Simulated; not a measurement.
# K, PBEsol: a self-consistent calculation at fixed positions

Program: an electronic-structure code (development build), plane waves with its own PAW datasets. The cell is a known structure type with other elements put in, then strained and with its atoms displaced. It was generated, and needn't be a real material.

## Input

Lengths are in Å, energies in eV and positions fractional. Keys for the starting density, mixing and convergence are left out.

```yaml
crystal:
  lattice:
    - [-0.051103, 3.988439, 0.024102]
    - [3.954631, -0.051103, 0.04416]
    - [1.914696, 1.948437, -3.368136]
  atoms:
    - { symbol: K, position: [0.017217, 0.021404, 0.965059] }
kpoints:
  mp_grid: { grid: [5, 5, 5], shift: [0.5, 0.0, 0.0] }
magnetization:
  spin_polarized: false
scf:
  occupations: { method: fermi_dirac, width: 0.0117 }
  lower_state_search: "off"
hamiltonian:
  pseudopotentials: { kind: paw }
  xc: pbesol
basis:
  ecutwfc: 420
```

## Result

- Free energy: -1515.9397 eV per cell, -1515.9397 eV per atom (its zero depends on the PAW datasets)
- Energy extrapolated to zero smearing: -1515.9396 eV per cell
- Valence electrons: 9
- k-points at the start of the run: 63
- Spin: not polarised

Electrons near each atom are the smooth valence density's integral over a sphere (radii in Å: K 1.40). The spheres may overlap, only waves up to 11 Å⁻¹ are summed, and the values aren't ionic charges.

| Atom | Electrons |
|---|---|
| K 1 | 7.82 |

Long-wave Fourier components of the smooth valence density, as its integral over the cell times exp(-iG·r), in electrons:

| h k l | d, Å | Re | Im |
|---|---|---|---|
| 1 0 0 | 3.459 | 5.57 | -0.60 |
| 0 1 0 | 3.451 | 5.54 | -0.75 |
| 1 0 1 | 3.421 | 5.52 | 0.62 |
| 0 0 1 | 3.401 | 5.40 | 1.21 |
| 0 1 1 | 3.385 | 5.50 | 0.47 |
| 1 -1 0 | 2.844 | 4.79 | 0.13 |
| 1 1 1 | 2.772 | 4.67 | -0.11 |
| 1 -1 1 | 2.190 | 3.36 | 0.84 |
| 1 1 0 | 2.175 | 3.32 | -0.82 |
| 1 -1 -1 | 2.174 | 3.36 | -0.66 |
| 1 1 2 | 2.123 | 3.23 | 0.64 |
| 2 0 1 | 1.994 | 2.93 | 0.01 |
| 0 1 -1 | 1.986 | 2.73 | -1.01 |
| 1 0 -1 | 1.982 | 2.75 | -0.93 |

This state isn't known to be the ground state.
